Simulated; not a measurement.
# RbF3V, PBE: a self-consistent calculation at fixed positions

Program: an electronic-structure code (development build), plane waves with its own PAW datasets. The cell is strained, with displaced atoms. It was generated, and needn't be a real material.

## Input

Lengths are in Å, energies in eV and positions fractional. Keys for the starting density, mixing and convergence are left out.

```yaml
crystal:
  lattice:
    - [4.105987, 0.114178, 0.13193]
    - [0.114178, 4.168066, 0.040171]
    - [0.13193, 0.040171, 4.216162]
  atoms:
    - { symbol: Rb, position: [0.997412, 0.993788, 0.007503] }
    - { symbol: F, position: [0.532043, 0.525047, 0.969339] }
    - { symbol: F, position: [0.996376, 0.476047, 0.54277] }
    - { symbol: F, position: [0.490876, 0.03074, 0.488151] }
    - { symbol: V, position: [0.502463, 0.462432, 0.470865] }
kpoints:
  mp_grid: { grid: [5, 4, 4], shift: [0.5, 0.5, 0.5] }
magnetization:
  spin_polarized: false
scf:
  occupations: { method: fermi_dirac, width: 0.1418 }
  lower_state_search: "off"
hamiltonian:
  pseudopotentials: { kind: paw }
  xc: pbe
basis:
  ecutwfc: 420
```

## Result

- Free energy: -8607.5591 eV per cell, -1721.5118 eV per atom (its zero depends on the PAW datasets)
- Energy extrapolated to zero smearing: -8607.3403 eV per cell
- Valence electrons: 43
- k-points at the start of the run: 40
- Spin: not polarised

Electrons near each atom are the smooth valence density's integral over a sphere (radii in Å: Rb 1.40, F 0.96, V 1.40). The spheres may overlap, only waves up to 11 Å⁻¹ are summed, and the values aren't ionic charges.

| Atom | Electrons |
|---|---|
| Rb 1 | 7.50 |
| F 2 | 6.71 |
| F 3 | 6.73 |
| F 4 | 6.77 |
| V 5 | 12.58 |

Long-wave Fourier components of the smooth valence density, as its integral over the cell times exp(-iG·r), in electrons:

| h k l | d, Å | Re | Im |
|---|---|---|---|
| 0 0 1 | 4.209 | -10.1 | 0.28 |
| 0 1 0 | 4.163 | -10.2 | -3.27 |
| 1 0 0 | 4.095 | -10.2 | 1.28 |
| 1 0 1 | 3.032 | 7.13 | 3.41 |
| 1 1 0 | 3.002 | 6.67 | -0.05 |
| 0 1 1 | 2.985 | 6.28 | 3.21 |
| 0 1 -1 | 2.936 | 6.91 | 6.33 |
| 1 0 -1 | 2.848 | 7.05 | -0.92 |
| 1 -1 0 | 2.843 | 6.54 | -2.99 |
| 1 1 1 | 2.514 | 11.1 | -4.50 |
| 1 -1 1 | 2.392 | 9.39 | 0.69 |
| 1 1 -1 | 2.380 | 8.73 | -1.43 |
| 1 -1 -1 | 2.322 | 10.1 | 3.35 |
| 0 0 2 | 2.105 | 19.5 | 2.07 |

This state isn't known to be the ground state.
